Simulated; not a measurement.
# BrF2H2, PBEsol: a self-consistent calculation at fixed positions

Program: an electronic-structure code (development build), plane waves with its own PAW datasets. The system is an isolated atom, molecule or cluster in a periodic box.

## Input

Lengths are in Å, energies in eV and positions fractional. Keys for the starting density, mixing and convergence are left out.

```yaml
crystal:
  lattice:
    - [9.282186, 0.0, 0.0]
    - [0.0, 9.282186, 0.0]
    - [0.0, 0.0, 9.282186]
  atoms:
    - { symbol: Br, position: [0.5, 0.5, 0.5] }
    - { symbol: F, position: [0.608742328, 0.608742328, 0.608742328] }
    - { symbol: F, position: [0.608742328, 0.391257672, 0.391257672] }
    - { symbol: H, position: [0.404771618, 0.595228382, 0.404771618] }
    - { symbol: H, position: [0.404771618, 0.404771618, 0.595228382] }
kpoints:
  mp_grid: { grid: [1, 1, 1], shift: [0.0, 0.0, 0.0] }
magnetization:
  spin_polarized: false
scf:
  occupations: { method: gaussian, width: 0.0558 }
  lower_state_search: "off"
hamiltonian:
  pseudopotentials: { kind: paw }
  xc: pbesol
total_charge: -1
basis:
  ecutwfc: 420
```

## Result

- Free energy: -4361.3945 eV per cell, -872.2789 eV per atom (its zero depends on the PAW datasets)
- Energy extrapolated to zero smearing: -4361.3888 eV per cell
- Valence electrons: 24
- k-points at the start of the run: 1
- Spin: not polarised

Electrons near each atom are the smooth valence density's integral over a sphere (radii in Å: Br 1.40, F 0.96, H 0.66). The spheres may overlap, only waves up to 11 Å⁻¹ are summed, and the values aren't ionic charges.

| Atom | Electrons |
|---|---|
| Br 1 | 7.49 |
| F 2 | 6.79 |
| F 3 | 6.79 |
| H 4 | 0.64 |
| H 5 | 0.64 |

Long-wave Fourier components of the smooth valence density, as its integral over the cell times exp(-iG·r), in electrons:

| h k l | d, Å | Re | Im |
|---|---|---|---|
| 0 0 1 | 9.282 | -18.9 | 0.00 |
| 0 1 0 | 9.282 | -18.9 | 0.00 |
| 1 0 0 | 9.282 | -18.9 | 7.69 |
| 0 1 1 | 6.564 | 9.97 | 0.00 |
| 0 1 -1 | 6.564 | 20.3 | 0.00 |
| 1 0 1 | 6.564 | 15.1 | -5.71 |
| 1 0 -1 | 6.564 | 15.1 | -5.71 |
| 1 1 0 | 6.564 | 15.1 | -5.71 |
| 1 -1 0 | 6.564 | 15.1 | -5.71 |
| 1 1 1 | 5.359 | -8.37 | 0.52 |
| 1 1 -1 | 5.359 | -16.0 | 7.97 |
| 1 -1 1 | 5.359 | -16.0 | 7.97 |
| 1 -1 -1 | 5.359 | -8.37 | 0.52 |
| 0 0 2 | 4.641 | 7.71 | 0.00 |

This state isn't known to be the ground state.
